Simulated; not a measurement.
# Lu2Si2O7, r2SCAN: a self-consistent calculation at fixed positions

Program: an electronic-structure code (development build), plane waves with its own PAW datasets. The cell is a slab in vacuum. It was generated, and needn't be a real material.

## Input

Lengths are in Å, energies in eV and positions fractional. Keys for the starting density, mixing and convergence are left out.

```yaml
crystal:
  lattice:
    - [5.544142, 0.0, 0.0]
    - [2.556258, 10.181686, 0.0]
    - [0.0, 0.0, 18.66971661]
  atoms:
    - { symbol: Lu, position: [0.655618, 0.851963, 0.48586425] }
    - { symbol: Lu, position: [0.288271, 0.373643, 0.45528276] }
    - { symbol: Si, position: [0.155019, 0.100402, 0.54314802] }
    - { symbol: Si, position: [0.722479, 0.519871, 0.5344558] }
    - { symbol: O, position: [0.974795, 0.111346, 0.47169938] }
    - { symbol: O, position: [0.317653, 0.942615, 0.54471725] }
    - { symbol: O, position: [0.564133, 0.672709, 0.53090574] }
    - { symbol: O, position: [0.053184, 0.745994, 0.47842582] }
    - { symbol: O, position: [0.544198, 0.409709, 0.5428385] }
    - { symbol: O, position: [0.89022, 0.479624, 0.46241885] }
    - { symbol: O, position: [0.335068, 0.200797, 0.53213665] }
kpoints:
  mp_grid: { grid: [4, 2, 1], shift: [0.0, 0.5, 0.0] }
magnetization:
  spin_polarized: false
scf:
  occupations: { method: methfessel_paxton, width: 0.2176 }
  lower_state_search: "off"
hamiltonian:
  pseudopotentials: { kind: paw }
  xc: r2scan
efield:
  axis: 3
  dipole_correction: true
  amplitude: 0.265
basis:
  ecutwfc: 500
```

## Result

- Free energy: -34745.2939 eV per cell, -3158.6631 eV per atom (its zero depends on the PAW datasets)
- Energy extrapolated to zero smearing: -34745.2964 eV per cell
- Valence electrons: 100
- k-points at the start of the run: 4
- Spin: not polarised

Electrons near each atom are the smooth valence density's integral over a sphere (radii in Å: Lu 1.40, Si 1.40, O 0.95). The spheres may overlap, only waves up to 11 Å⁻¹ are summed, and the values aren't ionic charges.

| Atom | Electrons |
|---|---|
| Lu 1 | 22.75 |
| Lu 2 | 22.66 |
| Si 3 | 5.62 |
| Si 4 | 5.60 |
| O 5 | 5.65 |
| O 6 | 5.73 |
| O 7 | 5.74 |
| O 8 | 5.43 |
| O 9 | 5.70 |
| O 10 | 5.78 |
| O 11 | 5.75 |

Long-wave Fourier components of the smooth valence density, as its integral over the cell times exp(-iG·r), in electrons:

| h k l | d, Å | Re | Im |
|---|---|---|---|
| 0 0 1 | 18.670 | -96.6 | -4.74 |
| 0 1 0 | 10.182 | -4.89 | 0.64 |
| 0 0 2 | 9.335 | 86.9 | 9.12 |
| 0 1 1 | 8.939 | 2.06 | 2.57 |
| 0 1 -1 | 8.939 | 6.34 | -5.22 |
| 0 1 2 | 6.881 | 1.66 | -3.92 |
| 0 1 -2 | 6.881 | -6.19 | 10.4 |
| 0 0 3 | 6.223 | -72.7 | -12.9 |
| 1 0 0 | 5.377 | -16.3 | -6.43 |
| 1 1 0 | 5.320 | -29.3 | 4.58 |
| 0 1 3 | 5.310 | -5.65 | 3.29 |
| 0 1 -3 | 5.310 | 4.45 | -15.3 |
| 1 0 1 | 5.167 | 14.2 | 1.35 |
| 1 0 -1 | 5.167 | 17.5 | 9.67 |

This state isn't known to be the ground state.
